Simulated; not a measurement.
# NH3, PBE0: a self-consistent calculation at fixed positions

Program: an electronic-structure code (development build), plane waves with its own PAW datasets. The system is an isolated atom, molecule or cluster in a periodic box.

## Input

Lengths are in Å, energies in eV and positions fractional. Keys for the starting density, mixing and convergence are left out.

```yaml
crystal:
  lattice:
    - [12.334463, 0.0, 0.0]
    - [0.0, 12.334435, 0.0]
    - [0.0, 0.0, 11.704403]
  atoms:
    - { symbol: "N", position: [0.487738557, 0.494936201, 0.483708109] }
    - { symbol: H, position: [0.55804829, 0.455171059, 0.465742441] }
    - { symbol: H, position: [0.44195171, 0.441952716, 0.534257559] }
    - { symbol: H, position: [0.509505249, 0.558047284, 0.527551182] }
kpoints:
  mp_grid: { grid: [1, 1, 1], shift: [0, 0, 0] }
magnetization:
  spin_polarized: false
scf:
  occupations: { method: fermi_dirac }
hamiltonian:
  pseudopotentials: { kind: paw }
  xc: pbe0
basis:
  ecutwfc: 420
```

## Result

- Free energy: -432.6548 eV per cell, -108.1637 eV per atom (its zero depends on the PAW datasets)
- Valence electrons: 8
- k-points at the start of the run: 1
- Spin: not polarised

Electrons near each atom are the smooth valence density's integral over a sphere (radii in Å: N 1.02, H 0.66). The spheres may overlap, only waves up to 11 Å⁻¹ are summed, and the values aren't ionic charges.

| Atom | Electrons |
|---|---|
| N 1 | 5.47 |
| H 2 | 0.97 |
| H 3 | 0.91 |
| H 4 | 1.06 |

Long-wave Fourier components of the smooth valence density, as its integral over the cell times exp(-iG·r), in electrons:

| h k l | d, Å | Re | Im |
|---|---|---|---|
| 1 0 0 | 12.335 | -7.67 | -0.39 |
| 0 1 0 | 12.334 | -7.66 | -0.38 |
| 0 0 1 | 11.704 | -7.66 | -0.46 |
| 1 1 0 | 8.722 | 7.31 | 0.72 |
| 1 -1 0 | 8.722 | 7.38 | 0.03 |
| 1 0 1 | 8.490 | 7.37 | 0.81 |
| 1 0 -1 | 8.490 | 7.32 | -0.06 |
| 0 1 1 | 8.490 | 7.31 | 0.82 |
| 0 1 -1 | 8.490 | 7.37 | -0.09 |
| 1 1 1 | 6.994 | -6.99 | -1.16 |
| 1 1 -1 | 6.994 | -7.02 | -0.22 |
| 1 -1 1 | 6.994 | -7.13 | -0.43 |
| 1 -1 -1 | 6.994 | -7.03 | 0.37 |
| 2 0 0 | 6.167 | 6.76 | 0.71 |

This state isn't known to be the ground state.
